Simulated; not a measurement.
# B2Ir3Er, PBE: a self-consistent calculation at fixed positions

Program: an electronic-structure code (development build), plane waves with its own PAW datasets. The cell is strained, with displaced atoms. It was generated, and needn't be a real material.

## Input

Lengths are in Å, energies in eV and positions fractional. Keys for the starting density, mixing and convergence are left out.

```yaml
crystal:
  lattice:
    - [5.469029, -0.000942, 0.00503]
    - [2.735331, -4.742998, 0.008953]
    - [0.062777, 0.004245, -3.145364]
  atoms:
    - { symbol: B, position: [0.314927, 0.366433, 0.062286] }
    - { symbol: B, position: [0.64601, 0.688909, 0.03116] }
    - { symbol: Ir, position: [0.495473, 0.500284, 0.498889] }
    - { symbol: Ir, position: [0.997921, 0.498641, 0.513627] }
    - { symbol: Ir, position: [0.512711, 0.976743, 0.490377] }
    - { symbol: Er, position: [0.999819, 0.982885, 0.009801] }
kpoints:
  mp_grid: { grid: [4, 4, 6], shift: [0.0, 0.5, 0.5] }
magnetization:
  spin_polarized: false
scf:
  occupations: { method: fermi_dirac }
  lower_state_search: "off"
hamiltonian:
  pseudopotentials: { kind: paw }
  xc: pbe
basis:
  ecutwfc: 420
```

## Result

- Free energy: -48207.0428 eV per cell, -8034.5071 eV per atom (its zero depends on the PAW datasets)
- Energy extrapolated to zero smearing: -48206.7333 eV per cell
- Valence electrons: 79
- k-points at the start of the run: 48
- Spin: not polarised

Electrons near each atom are the smooth valence density's integral over a sphere (radii in Å: B 1.15, Ir 1.40, Er 1.40). The spheres may overlap, only waves up to 11 Å⁻¹ are summed, and the values aren't ionic charges.

| Atom | Electrons |
|---|---|
| B 1 | 3.20 |
| B 2 | 3.31 |
| Ir 3 | 16.36 |
| Ir 4 | 16.31 |
| Ir 5 | 16.36 |
| Er 6 | 20.05 |

Long-wave Fourier components of the smooth valence density, as its integral over the cell times exp(-iG·r), in electrons:

| h k l | d, Å | Re | Im |
|---|---|---|---|
| 0 1 0 | 4.742 | 2.11 | 4.26 |
| 1 1 0 | 4.738 | 2.53 | 1.25 |
| 1 0 0 | 4.736 | 2.49 | 0.62 |
| 0 0 1 | 3.145 | -13.4 | -1.69 |
| 1 2 0 | 2.737 | 6.54 | 0.45 |
| 1 -1 0 | 2.737 | 6.78 | 1.59 |
| 2 1 0 | 2.734 | 6.65 | 0.74 |
| 1 0 1 | 2.642 | 20.7 | 0.25 |
| 1 1 1 | 2.639 | 21.0 | 1.18 |
| 0 1 -1 | 2.625 | 20.7 | 2.06 |
| 0 1 1 | 2.618 | 20.7 | -1.14 |
| 1 1 -1 | 2.602 | 20.2 | 2.69 |
| 1 0 -1 | 2.599 | 20.7 | -1.43 |
| 0 2 0 | 2.371 | 33.2 | 5.21 |

This state isn't known to be the ground state.
